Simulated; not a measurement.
# EuAg4Sn8, a composed functional: a self-consistent calculation at fixed positions

Program: an electronic-structure code (development build), plane waves with its own PAW datasets. The cell is disordered. It was generated, and needn't be a real material.

## Input

Lengths are in Å, energies in eV and positions fractional. Keys for the starting density, mixing and convergence are left out.

```yaml
crystal:
  lattice:
    - [5.481584, 0.335618, -0.345899]
    - [0.478195, 7.62961, 0.479919]
    - [0.049069, -0.927187, 6.927595]
  atoms:
    - { symbol: Eu, position: [0.549243, 0.47743, 0.746329] }
    - { symbol: Ag, position: [0.058376, 0.44939, 0.823964] }
    - { symbol: Ag, position: [0.365755, 0.940995, 0.170925] }
    - { symbol: Ag, position: [0.300871, 0.583781, 0.147561] }
    - { symbol: Ag, position: [0.100063, 0.659114, 0.508992] }
    - { symbol: Sn, position: [0.355044, 0.056354, 0.797966] }
    - { symbol: Sn, position: [0.893605, 0.81912, 0.00874] }
    - { symbol: Sn, position: [0.804831, 0.034064, 0.338447] }
    - { symbol: Sn, position: [0.736925, 0.466968, 0.337165] }
    - { symbol: Sn, position: [0.143203, 0.257886, 0.47472] }
    - { symbol: Sn, position: [0.852409, 0.062594, 0.731484] }
    - { symbol: Sn, position: [0.562411, 0.812833, 0.526808] }
    - { symbol: Sn, position: [0.007419, 0.211835, 0.082417] }
kpoints:
  mp_grid: { grid: [4, 3, 3], shift: [0.5, 0.5, 0.0] }
magnetization:
  spin_polarized: false
scf:
  occupations: { method: fermi_dirac, width: 0.0372 }
  lower_state_search: "off"
hamiltonian:
  pseudopotentials: { kind: paw }
  xc: { exchange: slater, correlation: lda }
basis:
  ecutwfc: 420
```

## Result

- Free energy: -85423.9199 eV per cell, -6571.0708 eV per atom (its zero depends on the PAW datasets)
- Energy extrapolated to zero smearing: -85423.7866 eV per cell
- Valence electrons: 205
- k-points at the start of the run: 18
- Spin: not polarised

Electrons near each atom are the smooth valence density's integral over a sphere (radii in Å: Eu 1.40, Ag 1.40, Sn 1.40). The spheres may overlap, only waves up to 11 Å⁻¹ are summed, and the values aren't ionic charges.

| Atom | Electrons |
|---|---|
| Eu 1 | 14.85 |
| Ag 2 | 18.27 |
| Ag 3 | 18.18 |
| Ag 4 | 18.10 |
| Ag 5 | 18.10 |
| Sn 6 | 12.46 |
| Sn 7 | 12.31 |
| Sn 8 | 12.57 |
| Sn 9 | 12.40 |
| Sn 10 | 12.45 |
| Sn 11 | 12.61 |
| Sn 12 | 12.47 |
| Sn 13 | 12.54 |

Long-wave Fourier components of the smooth valence density, as its integral over the cell times exp(-iG·r), in electrons:

| h k l | d, Å | Re | Im |
|---|---|---|---|
| 0 1 0 | 7.590 | -4.21 | 6.25 |
| 0 0 1 | 6.962 | -3.25 | -1.49 |
| 1 0 0 | 5.455 | 19.4 | -15.2 |
| 0 1 -1 | 5.298 | -6.89 | 5.19 |
| 0 1 1 | 4.978 | 19.1 | -14.7 |
| 1 1 0 | 4.693 | -3.74 | -5.39 |
| 1 0 -1 | 4.415 | 8.09 | -15.9 |
| 1 -1 0 | 4.206 | -12.4 | 29.2 |
| 1 0 1 | 4.182 | -2.40 | -7.24 |
| 1 1 -1 | 4.058 | 12.0 | 10.3 |
| 0 2 0 | 3.795 | 35.2 | -6.77 |
| 1 1 1 | 3.744 | -5.84 | -15.7 |
| 1 -1 -1 | 3.613 | -2.81 | -10.6 |
| 1 -1 1 | 3.587 | 8.43 | 8.48 |

This state isn't known to be the ground state.
